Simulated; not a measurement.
# Fe2N4C2, PBE: a self-consistent calculation at fixed positions

Program: an electronic-structure code (development build), plane waves with its own PAW datasets. The cell is strained, with displaced atoms. It was generated, and needn't be a real material.

## Input

Lengths are in Å, energies in eV and positions fractional. Keys for the starting density, mixing and convergence are left out.

```yaml
crystal:
  lattice:
    - [1.706466, 2.812997, -0.065206]
    - [-1.725068, 2.823738, -0.063658]
    - [-0.004454, -0.21396, 9.471738]
  atoms:
    - { symbol: Fe, position: [0.99663, 0.014338, 0.505252] }
    - { symbol: Fe, position: [0.014, 0.995518, 0.000321] }
    - { symbol: "N", position: [0.669956, 0.666924, 0.380497] }
    - { symbol: "N", position: [0.332989, 0.321926, 0.878724] }
    - { symbol: "N", position: [0.664344, 0.661449, 0.125147] }
    - { symbol: "N", position: [0.321062, 0.343783, 0.613798] }
    - { symbol: C, position: [0.649533, 0.669674, 0.252104] }
    - { symbol: C, position: [0.342021, 0.34348, 0.750479] }
kpoints:
  mp_grid: { grid: [6, 6, 2], shift: [0.5, 0.0, 0.5] }
magnetization:
  spin_polarized: false
scf:
  occupations: { method: fermi_dirac, width: 0.0166 }
  lower_state_search: "off"
hamiltonian:
  pseudopotentials: { kind: paw }
  xc: pbe
basis:
  ecutwfc: 420
```

## Result

- Free energy: -10994.0372 eV per cell, -1374.2546 eV per atom (its zero depends on the PAW datasets)
- Energy extrapolated to zero smearing: -10994.0345 eV per cell
- Valence electrons: 60
- k-points at the start of the run: 36
- Spin: not polarised

Electrons near each atom are the smooth valence density's integral over a sphere (radii in Å: Fe 1.40, N 1.02, C 1.06). The spheres may overlap, only waves up to 11 Å⁻¹ are summed, and the values aren't ionic charges.

| Atom | Electrons |
|---|---|
| Fe 1 | 15.42 |
| Fe 2 | 15.30 |
| N 3 | 5.30 |
| N 4 | 5.28 |
| N 5 | 5.32 |
| N 6 | 5.17 |
| C 7 | 5.36 |
| C 8 | 5.03 |

Long-wave Fourier components of the smooth valence density, as the integral over the cell of the density times exp(-iG·r), in electrons:

| h k l | d, Å | Re | Im |
|---|---|---|---|
| 0 0 1 | 9.464 | -0.31 | 0.25 |
| 0 0 2 | 4.732 | 22.5 | -0.85 |
| 0 0 3 | 3.155 | -0.55 | 1.48 |
| 0 1 0 | 2.939 | 13.6 | -0.62 |
| 1 0 0 | 2.922 | 13.7 | -0.89 |
| 0 1 -1 | 2.825 | -10.7 | 0.70 |
| 1 1 0 | 2.816 | 13.7 | -1.63 |
| 1 0 -1 | 2.812 | -11.1 | -1.84 |
| 0 1 1 | 2.789 | 11.3 | 1.47 |
| 1 0 1 | 2.773 | 10.6 | -0.51 |
| 1 1 -1 | 2.733 | 10.9 | -0.31 |
| 1 1 1 | 2.666 | -10.4 | 0.22 |
| 0 1 -2 | 2.522 | 21.7 | -0.66 |
| 1 0 -2 | 2.514 | 22.1 | -0.10 |

This state isn't known to be the ground state. Spin polarisation was switched off, and a magnetic state may lie much lower.
